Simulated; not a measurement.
# TiCs2F6Au, r2SCAN: a self-consistent calculation at fixed positions

Program: an electronic-structure code (development build), plane waves with its own PAW datasets. The cell is a crystal's, with a point defect. It was generated, and needn't be a real material.

## Input

Lengths are in Å, energies in eV and positions fractional. Keys for the starting density, mixing and convergence are left out.

```yaml
crystal:
  lattice:
    - [6.617182, -0.086549, -0.074232]
    - [-3.383545, 5.685103, 0.150197]
    - [-0.059787, 0.105165, 5.259199]
  atoms:
    - { symbol: Ti, position: [0.003405, 0.999971, 0.007317] }
    - { symbol: Cs, position: [0.657343, 0.327255, 0.30978] }
    - { symbol: Cs, position: [0.342512, 0.675205, 0.693491] }
    - { symbol: F, position: [0.145183, 0.855449, 0.210922] }
    - { symbol: F, position: [0.160811, 0.286241, 0.225649] }
    - { symbol: F, position: [0.713863, 0.846537, 0.223332] }
    - { symbol: F, position: [0.861169, 0.146993, 0.78884] }
    - { symbol: F, position: [0.283935, 0.153434, 0.789474] }
    - { symbol: F, position: [0.853189, 0.708321, 0.797745] }
    - { symbol: Au, position: [0.980955, 0.029765, 0.500814] }
kpoints:
  mp_grid: { grid: [3, 3, 4], shift: [0.5, 0.0, 0.5] }
magnetization:
  spin_polarized: false
scf:
  occupations: { method: fermi_dirac, width: 0.0912 }
  lower_state_search: "off"
hamiltonian:
  pseudopotentials: { kind: paw }
  xc: r2scan
basis:
  ecutwfc: 500
```

## Result

- Free energy: -31905.8149 eV per cell, -3190.5815 eV per atom (its zero depends on the PAW datasets)
- Energy extrapolated to zero smearing: -31905.7064 eV per cell
- Valence electrons: 91
- k-points at the start of the run: 18
- Spin: not polarised

Electrons near each atom are the smooth valence density's integral over a sphere (radii in Å: Ti 1.40, Cs 1.40, F 0.96, Au 1.40). The spheres may overlap, only waves up to 11 Å⁻¹ are summed, and the values aren't ionic charges.

| Atom | Electrons |
|---|---|
| Ti 1 | 11.68 |
| Cs 2 | 6.67 |
| Cs 3 | 6.67 |
| F 4 | 6.74 |
| F 5 | 6.78 |
| F 6 | 6.77 |
| F 7 | 6.78 |
| F 8 | 6.75 |
| F 9 | 6.73 |
| Au 10 | 18.16 |

Long-wave Fourier components of the smooth valence density, as its integral over the cell times exp(-iG·r), in electrons:

| h k l | d, Å | Re | Im |
|---|---|---|---|
| 1 -1 0 | 5.770 | 34.1 | 4.18 |
| 1 0 0 | 5.642 | 32.2 | 1.21 |
| 0 1 0 | 5.637 | 32.6 | -3.05 |
| 0 0 1 | 5.255 | -1.78 | -0.63 |
| 1 -1 -1 | 3.963 | 0.61 | -4.62 |
| 0 1 1 | 3.922 | -1.17 | 2.56 |
| 1 0 1 | 3.848 | -1.39 | -1.53 |
| 1 0 -1 | 3.843 | -0.45 | -2.07 |
| 1 -1 1 | 3.811 | -1.66 | -6.32 |
| 0 1 -1 | 3.770 | -1.92 | 3.67 |
| 2 -1 0 | 3.307 | 17.3 | 3.95 |
| 1 -2 0 | 3.304 | 16.6 | 6.86 |
| 1 1 0 | 3.232 | 17.1 | -1.14 |
| 2 -2 0 | 2.885 | 1.57 | 6.56 |

This state isn't known to be the ground state.
